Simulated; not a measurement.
# MnS, PBE +U: a self-consistent calculation at fixed positions

Program: an electronic-structure code (development build), plane waves with its own PAW datasets. The cell is a known structure type with other elements put in, at an estimated volume. It was generated, and needn't be a real material.

## Input

Lengths are in Å, energies in eV and positions fractional. Keys for the starting density, mixing and convergence are left out.

```yaml
crystal:
  lattice:
    - [0.0, 2.87729291, 2.87729291]
    - [2.87729291, 0.0, 2.87729291]
    - [2.87729291, 2.87729291, 0.0]
  atoms:
    - { symbol: Mn, position: [0.0, 0.0, 0.0], spin: 5.0 }
    - { symbol: S, position: [0.25, 0.25, 0.25] }
kpoints:
  mp_grid: { grid: [5, 5, 5], shift: [0.0, 0.0, 0.0] }
magnetization:
  spin_polarized: true
scf:
  occupations: { method: fermi_dirac }
hamiltonian:
  pseudopotentials: { kind: paw }
  xc: pbe
  hubbard:
    projectors: all-electron-ortho-atomic
    sites: [{ species: Mn, l: d, u_eff: 3.64 }]
basis:
  ecutwfc: 420
```

## Result

- Free energy: -4801.2529 eV per cell, -2400.6265 eV per atom (its zero depends on the PAW datasets)
- Energy extrapolated to zero smearing: -4801.2529 eV per cell
- Valence electrons: 21
- k-points at the start of the run: 10
- Spin: collinear
- Total spin moment of the cell: about 5.0 μB

Electrons near each atom are the smooth valence density's integral over a sphere (radii in Å: Mn 1.40, S 1.32). The spheres may overlap, only waves up to 11 Å⁻¹ are summed, and the values aren't ionic charges. The spin moments are the program's own, from other spheres that don't overlap.

| Atom | Electrons | Spin moment, μB |
|---|---|---|
| Mn 1 | 13.89 | 4.42 |
| S 2 | 5.43 | 0.04 |

Eigenvalues of the Hubbard occupation matrices (spin up; spin down):

- Mn 1 3d: 0.99 0.99 0.99 1.00 1.00; 0.02 0.02 0.07 0.07 0.07

Long-wave Fourier components of the smooth valence density, as its integral over the cell times exp(-iG·r), in electrons:

| h k l | d, Å | Re | Im |
|---|---|---|---|
| 0 0 1 | 3.322 | 10.8 | -3.16 |
| 0 1 0 | 3.322 | 10.8 | -3.16 |
| 1 0 0 | 3.322 | 10.8 | -3.16 |
| 1 1 1 | 3.322 | 10.8 | 3.16 |
| 0 1 1 | 2.877 | 7.58 | 0.00 |
| 1 0 1 | 2.877 | 7.58 | 0.00 |
| 1 1 0 | 2.877 | 7.58 | 0.00 |
| 0 1 -1 | 2.035 | 8.55 | 0.00 |
| 1 0 -1 | 2.035 | 8.55 | 0.00 |
| 1 1 2 | 2.035 | 8.55 | 0.00 |
| 1 2 1 | 2.035 | 8.55 | 0.00 |
| 1 -1 0 | 2.035 | 8.55 | 0.00 |
| 2 1 1 | 2.035 | 8.55 | 0.00 |
| 0 1 2 | 1.735 | 6.45 | 0.26 |

This state isn't known to be the ground state.
